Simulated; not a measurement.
# Sn2Nb2Rh2Ba2F4, r2SCAN: a self-consistent calculation at fixed positions

Program: an electronic-structure code (development build), plane waves with its own PAW datasets. The cell is a stack of two films. It was generated, and needn't be a real material.

## Input

Lengths are in Å, energies in eV and positions fractional. Keys for the starting density, mixing and convergence are left out.

```yaml
crystal:
  lattice:
    - [4.270692, -0.131526, -0.004351]
    - [2.021441, 3.698606, -0.076809]
    - [-0.014379, -0.284837, 13.925904]
  atoms:
    - { symbol: Sn, position: [0.765504, 0.261303, 0.120406] }
    - { symbol: Sn, position: [0.099185, 0.605578, 0.368455] }
    - { symbol: Nb, position: [0.444483, 0.926507, 0.060693] }
    - { symbol: Nb, position: [0.773316, 0.255645, 0.305973] }
    - { symbol: Rh, position: [0.092626, 0.593326, 0.182313] }
    - { symbol: Rh, position: [0.443489, 0.922457, 0.423573] }
    - { symbol: Ba, position: [0.03043, 0.060768, 0.614644] }
    - { symbol: Ba, position: [0.355824, 0.40006, 0.867345] }
    - { symbol: F, position: [0.352655, 0.384376, 0.675157] }
    - { symbol: F, position: [0.686349, 0.72308, 0.925928] }
    - { symbol: F, position: [0.690886, 0.732633, 0.549897] }
    - { symbol: F, position: [0.024408, 0.066423, 0.801701] }
kpoints:
  mp_grid: { grid: [5, 5, 2], shift: [0.5, 0.5, 0.5] }
magnetization:
  spin_polarized: false
scf:
  occupations: { method: fermi_dirac }
  lower_state_search: "off"
hamiltonian:
  pseudopotentials: { kind: paw }
  xc: r2scan
basis:
  ecutwfc: 500
```

## Result

- Free energy: -49210.5627 eV per cell, -4100.8802 eV per atom (its zero depends on the PAW datasets)
- Energy extrapolated to zero smearing: -49210.4259 eV per cell
- Valence electrons: 136
- k-points at the start of the run: 25
- Spin: not polarised

Electrons near each atom are the smooth valence density's integral over a sphere (radii in Å: Sn 1.40, Nb 1.40, Rh 1.40, Ba 1.40, F 0.96). The spheres may overlap, only waves up to 11 Å⁻¹ are summed, and the values aren't ionic charges.

| Atom | Electrons |
|---|---|
| Sn 1 | 12.96 |
| Sn 2 | 12.87 |
| Nb 3 | 11.46 |
| Nb 4 | 11.41 |
| Rh 5 | 16.46 |
| Rh 6 | 16.46 |
| Ba 7 | 7.42 |
| Ba 8 | 7.41 |
| F 9 | 6.75 |
| F 10 | 6.78 |
| F 11 | 6.77 |
| F 12 | 6.75 |

Long-wave Fourier components of the smooth valence density, as its integral over the cell times exp(-iG·r), in electrons:

| h k l | d, Å | Re | Im |
|---|---|---|---|
| 0 0 1 | 13.918 | -2.00 | -27.5 |
| 0 0 2 | 6.959 | -1.73 | 0.54 |
| 0 0 3 | 4.639 | -4.24 | -13.4 |
| 1 0 0 | 3.810 | 0.62 | -1.39 |
| 0 1 0 | 3.757 | -0.60 | 5.09 |
| 1 0 1 | 3.691 | 5.69 | -0.98 |
| 0 1 -1 | 3.664 | -9.94 | -15.4 |
| 1 0 -1 | 3.659 | -4.53 | 13.0 |
| 1 1 0 | 3.615 | -5.50 | 1.27 |
| 0 1 1 | 3.591 | 0.31 | 1.53 |
| 1 1 -1 | 3.519 | -0.73 | 0.02 |
| 1 1 1 | 3.480 | 11.7 | 3.09 |
| 0 0 4 | 3.479 | -31.1 | 2.88 |
| 1 0 2 | 3.366 | -19.9 | 1.40 |

This state isn't known to be the ground state.
